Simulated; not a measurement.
# YGa2O6, a composed functional: a self-consistent calculation at fixed positions

Program: an electronic-structure code (development build), plane waves with its own PAW datasets. The cell is a known structure type with other elements put in, at an estimated volume. It was generated, and needn't be a real material.

## Input

Lengths are in Å, energies in eV and positions fractional. Keys for the starting density, mixing and convergence are left out.

```yaml
crystal:
  lattice:
    - [2.427245, 4.20411, 0.0]
    - [-2.427245, 4.20411, 0.0]
    - [0.0, 0.0, 4.940579]
  atoms:
    - { symbol: "Y", position: [0.0, 0.0, 0.0] }
    - { symbol: Ga, position: [0.33333, 0.33334, 0.5] }
    - { symbol: Ga, position: [0.66667, 0.66666, 0.5] }
    - { symbol: O, position: [0.3798, 0.6202, 0.3035] }
    - { symbol: O, position: [0.0, 0.3798, 0.3035] }
    - { symbol: O, position: [0.6202, 0.0, 0.3035] }
    - { symbol: O, position: [0.0, 0.6202, 0.6965] }
    - { symbol: O, position: [0.6202, 0.3798, 0.6965] }
    - { symbol: O, position: [0.3798, 0.0, 0.6965] }
kpoints:
  mp_grid: { grid: [4, 4, 4], shift: [0.0, 0.0, 0.5] }
magnetization:
  spin_polarized: false
scf:
  occupations: { method: fermi_dirac }
  lower_state_search: "off"
hamiltonian:
  pseudopotentials: { kind: paw }
  xc:
    exchange: { pbe: { weight: 1.0, kappa: 0.827, mu: 0.2421 } }
    correlation: lda
basis:
  ecutwfc: 420
```

## Result

- Free energy: -15021.0654 eV per cell, -1669.0073 eV per atom (its zero depends on the PAW datasets)
- Energy extrapolated to zero smearing: -15020.8646 eV per cell
- Valence electrons: 73
- k-points at the start of the run: 10
- Spin: not polarised

Electrons near each atom are the smooth valence density's integral over a sphere (radii in Å: Y 1.40, Ga 1.40, O 0.95). The spheres may overlap, only waves up to 11 Å⁻¹ are summed, and the values aren't ionic charges.

| Atom | Electrons |
|---|---|
| Y 1 | 8.74 |
| Ga 2 | 14.89 |
| Ga 3 | 14.89 |
| O 4 | 5.78 |
| O 5 | 5.78 |
| O 6 | 5.78 |
| O 7 | 5.78 |
| O 8 | 5.78 |
| O 9 | 5.78 |

Long-wave Fourier components of the smooth valence density, as its integral over the cell times exp(-iG·r), in electrons:

| h k l | d, Å | Re | Im |
|---|---|---|---|
| 0 0 1 | 4.941 | -24.9 | 0.00 |
| 0 1 0 | 4.204 | -8.11 | 0.00 |
| 1 0 0 | 4.204 | -8.11 | 0.00 |
| 1 1 0 | 4.204 | -8.11 | 0.00 |
| 0 1 1 | 3.202 | 16.2 | 0.00 |
| 0 1 -1 | 3.202 | 16.2 | 0.00 |
| 1 0 1 | 3.202 | 16.2 | 0.00 |
| 1 0 -1 | 3.202 | 16.2 | 0.00 |
| 1 1 1 | 3.202 | 16.2 | 0.00 |
| 1 1 -1 | 3.202 | 16.2 | 0.00 |
| 0 0 2 | 2.470 | 1.96 | 0.00 |
| 1 2 0 | 2.427 | 9.31 | 0.00 |
| 2 1 0 | 2.427 | 9.31 | 0.00 |
| 1 -1 0 | 2.427 | 9.31 | 0.00 |

This state isn't known to be the ground state.
